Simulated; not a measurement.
# Li3B6O2, PBE: a self-consistent calculation at fixed positions

Program: an electronic-structure code (development build), plane waves with its own PAW datasets. The cell is a known structure type with other elements put in, at an estimated volume. It was generated, and needn't be a real material.

## Input

Lengths are in Å, energies in eV and positions fractional. Keys for the starting density, mixing and convergence are left out.

```yaml
crystal:
  lattice:
    - [3.516661, 3.967137, 0.0]
    - [3.516661, -3.967137, 0.0]
    - [0.0, 0.0, -3.175001]
  atoms:
    - { symbol: Li, position: [0.236, 0.236, 0.0] }
    - { symbol: Li, position: [0.764, 0.764, 0.0] }
    - { symbol: B, position: [0.391, 0.077, 0.5] }
    - { symbol: B, position: [0.609, 0.923, 0.5] }
    - { symbol: B, position: [0.077, 0.391, 0.5] }
    - { symbol: B, position: [0.923, 0.609, 0.5] }
    - { symbol: B, position: [0.376, 0.376, 0.5] }
    - { symbol: B, position: [0.624, 0.624, 0.5] }
    - { symbol: O, position: [0.274, 0.726, 0.0] }
    - { symbol: O, position: [0.726, 0.274, 0.0] }
    - { symbol: Li, position: [0.0, 0.0, 0.5] }
kpoints:
  mp_grid: { grid: [4, 4, 6], shift: [0.0, 0.0, 0.0] }
magnetization:
  spin_polarized: false
scf:
  occupations: { method: fermi_dirac }
  lower_state_search: "off"
hamiltonian:
  pseudopotentials: { kind: paw }
  xc: pbe
basis:
  ecutwfc: 420
```

## Result

- Free energy: -2666.3722 eV per cell, -242.3975 eV per atom (its zero depends on the PAW datasets)
- Energy extrapolated to zero smearing: -2666.2898 eV per cell
- Valence electrons: 39
- k-points at the start of the run: 28
- Spin: not polarised

Electrons near each atom are the smooth valence density's integral over a sphere (radii in Å: Li 1.40, B 1.15, O 0.95). The spheres may overlap, only waves up to 11 Å⁻¹ are summed, and the values aren't ionic charges.

| Atom | Electrons |
|---|---|
| Li 1 | 4.25 |
| Li 2 | 4.25 |
| B 3 | 3.29 |
| B 4 | 3.29 |
| B 5 | 3.29 |
| B 6 | 3.29 |
| B 7 | 3.45 |
| B 8 | 3.45 |
| O 9 | 5.29 |
| O 10 | 5.29 |
| Li 11 | 3.47 |

Long-wave Fourier components of the smooth valence density, as its integral over the cell times exp(-iG·r), in electrons:

| h k l | d, Å | Re | Im |
|---|---|---|---|
| 0 1 0 | 5.263 | -1.71 | 0.00 |
| 1 0 0 | 5.263 | -1.71 | 0.00 |
| 1 -1 0 | 3.967 | -2.32 | 0.00 |
| 1 1 0 | 3.517 | 0.64 | 0.00 |
| 0 0 1 | 3.175 | 1.60 | 0.00 |
| 0 1 1 | 2.719 | -1.12 | 0.00 |
| 0 1 -1 | 2.719 | -1.12 | 0.00 |
| 1 0 1 | 2.719 | -1.12 | 0.00 |
| 1 0 -1 | 2.719 | -1.12 | 0.00 |
| 0 2 0 | 2.632 | -7.69 | 0.00 |
| 2 0 0 | 2.632 | -7.69 | 0.00 |
| 1 -1 1 | 2.479 | -5.96 | 0.00 |
| 1 -1 -1 | 2.479 | -5.96 | 0.00 |
| 1 -2 0 | 2.475 | 3.56 | 0.00 |

This state isn't known to be the ground state.
